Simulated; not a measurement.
# Cr2O6, a composed functional: a self-consistent calculation at fixed positions

Program: an electronic-structure code (development build), plane waves with its own PAW datasets. The cell is a crystal's, with a point defect. It was generated, and needn't be a real material.

## Input

Lengths are in Å, energies in eV and positions fractional. Keys for the starting density, mixing and convergence are left out.

```yaml
crystal:
  lattice:
    - [5.136738, -0.043408, 0.125356]
    - [-2.605961, 4.485862, -0.059366]
    - [0.116112, 0.003543, 4.637932]
  atoms:
    - { symbol: Cr, position: [0.324768, 0.674764, 0.463656], spin: 3.0 }
    - { symbol: Cr, position: [0.693899, 0.391523, 0.516634], spin: -3.0 }
    - { symbol: O, position: [0.315287, 0.940793, 0.313533] }
    - { symbol: O, position: [0.986921, 0.356673, 0.279392] }
    - { symbol: O, position: [0.648137, 0.646003, 0.254338] }
    - { symbol: O, position: [0.040633, 0.654813, 0.729038] }
    - { symbol: O, position: [0.622678, 0.949164, 0.739786] }
    - { symbol: O, position: [0.367347, 0.307974, 0.745238] }
kpoints:
  mp_grid: { grid: [4, 4, 4], shift: [0.0, 0.5, 0.0] }
magnetization:
  spin_polarized: true
scf:
  occupations: { method: gaussian, width: 0.0545 }
hamiltonian:
  pseudopotentials: { kind: paw }
  xc: { exchange: { b88: 0.64, rpw86: 0.36 }, correlation: lda }
total_charge: -1
basis:
  ecutwfc: 420
```

## Result

- Free energy: -10290.0414 eV per cell, -1286.2552 eV per atom (its zero depends on the PAW datasets)
- Energy extrapolated to zero smearing: -10290.0411 eV per cell
- Valence electrons: 65
- k-points at the start of the run: 32
- Spin: collinear
- Total spin moment of the cell: about -1.0 μB

Electrons near each atom are the smooth valence density's integral over a sphere (radii in Å: Cr 1.40, O 0.95). The spheres may overlap, only waves up to 11 Å⁻¹ are summed, and the values aren't ionic charges. The spin moments are the program's own, from other spheres that don't overlap.

| Atom | Electrons | Spin moment, μB |
|---|---|---|
| Cr 1 | 15.37 | -0.43 |
| Cr 2 | 14.26 | -0.87 |
| O 3 | 5.73 | 0.03 |
| O 4 | 5.62 | 0.04 |
| O 5 | 5.59 | 0.02 |
| O 6 | 5.64 | 0.00 |
| O 7 | 5.47 | 0.35 |
| O 8 | 5.53 | 0.16 |

Long-wave Fourier components of the smooth valence density, as its integral over the cell times exp(-iG·r), in electrons:

| h k l | d, Å | Re | Im |
|---|---|---|---|
| 0 0 1 | 4.634 | -26.5 | -0.87 |
| 1 -1 0 | 4.482 | -13.7 | -2.16 |
| 0 1 0 | 4.464 | -15.1 | 5.99 |
| 1 0 0 | 4.417 | -11.0 | -1.11 |
| 1 -1 1 | 3.292 | 14.6 | 3.49 |
| 1 0 1 | 3.269 | 5.93 | -0.58 |
| 0 1 1 | 3.218 | 14.0 | -0.80 |
| 0 1 -1 | 3.211 | 7.43 | -4.96 |
| 1 -1 -1 | 3.156 | 7.08 | 1.19 |
| 1 0 -1 | 3.130 | 8.37 | 2.29 |
| 1 -2 0 | 2.593 | 7.49 | 9.02 |
| 2 -1 0 | 2.566 | 1.41 | 3.79 |
| 1 1 0 | 2.555 | 5.23 | -6.33 |
| 0 0 2 | 2.317 | -5.63 | 4.25 |

This state isn't known to be the ground state.
